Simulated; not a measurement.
# BeTmF2, r2SCAN: a self-consistent calculation at fixed positions

Program: an electronic-structure code (development build), plane waves with its own PAW datasets. The cell is a known structure type with other elements put in, then strained and with its atoms displaced. It was generated, and needn't be a real material.

## Input

Lengths are in Å, energies in eV and positions fractional. Keys for the starting density, mixing and convergence are left out.

```yaml
crystal:
  lattice:
    - [0.014069, 2.943669, 3.00971]
    - [2.986046, 0.011368, 3.012411]
    - [3.037467, 2.99779, -0.040052]
  atoms:
    - { symbol: Be, position: [0.069733, 0.923129, 0.026026] }
    - { symbol: Tm, position: [0.427585, 0.534622, 0.51114] }
    - { symbol: F, position: [0.25262, 0.252903, 0.226178] }
    - { symbol: F, position: [0.740405, 0.731865, 0.743924] }
kpoints:
  mp_grid: { grid: [5, 5, 5], shift: [0.0, 0.5, 0.5] }
magnetization:
  spin_polarized: false
scf:
  occupations: { method: cold, width: 0.2243 }
  lower_state_search: standard
hamiltonian:
  pseudopotentials: { kind: paw }
  xc: r2scan
basis:
  ecutwfc: 500
```

## Result

- Free energy: -14635.4775 eV per cell, -3658.8694 eV per atom (its zero depends on the PAW datasets)
- Energy extrapolated to zero smearing: -14635.4832 eV per cell
- Valence electrons: 39
- k-points at the start of the run: 63
- Spin: not polarised

Electrons near each atom are the smooth valence density's integral over a sphere (radii in Å: Be 1.31, Tm 1.40, F 0.96). The spheres may overlap, only waves up to 11 Å⁻¹ are summed, and the values aren't ionic charges.

| Atom | Electrons |
|---|---|
| Be 1 | 1.51 |
| Tm 2 | 20.90 |
| F 3 | 6.71 |
| F 4 | 6.72 |

Long-wave Fourier components of the smooth valence density, as its integral over the cell times exp(-iG·r), in electrons:

| h k l | d, Å | Re | Im |
|---|---|---|---|
| 0 0 1 | 3.520 | -15.7 | 1.17 |
| 1 1 1 | 3.459 | -15.5 | -2.82 |
| 0 1 0 | 3.441 | -16.7 | 3.98 |
| 1 0 0 | 3.436 | -15.0 | -7.81 |
| 1 1 0 | 3.031 | 5.12 | 3.01 |
| 0 1 1 | 3.004 | 4.84 | -5.91 |
| 1 0 1 | 2.964 | 4.13 | 4.46 |
| 1 0 -1 | 2.147 | 19.5 | 5.64 |
| 0 1 -1 | 2.134 | 20.9 | -2.23 |
| 1 1 2 | 2.133 | 20.7 | 3.42 |
| 1 2 1 | 2.121 | 20.8 | 1.19 |
| 2 1 1 | 2.104 | 18.3 | 8.72 |
| 1 -1 0 | 2.087 | 18.0 | 7.37 |
| 1 1 -1 | 1.839 | -11.4 | -3.20 |

This state isn't known to be the ground state.
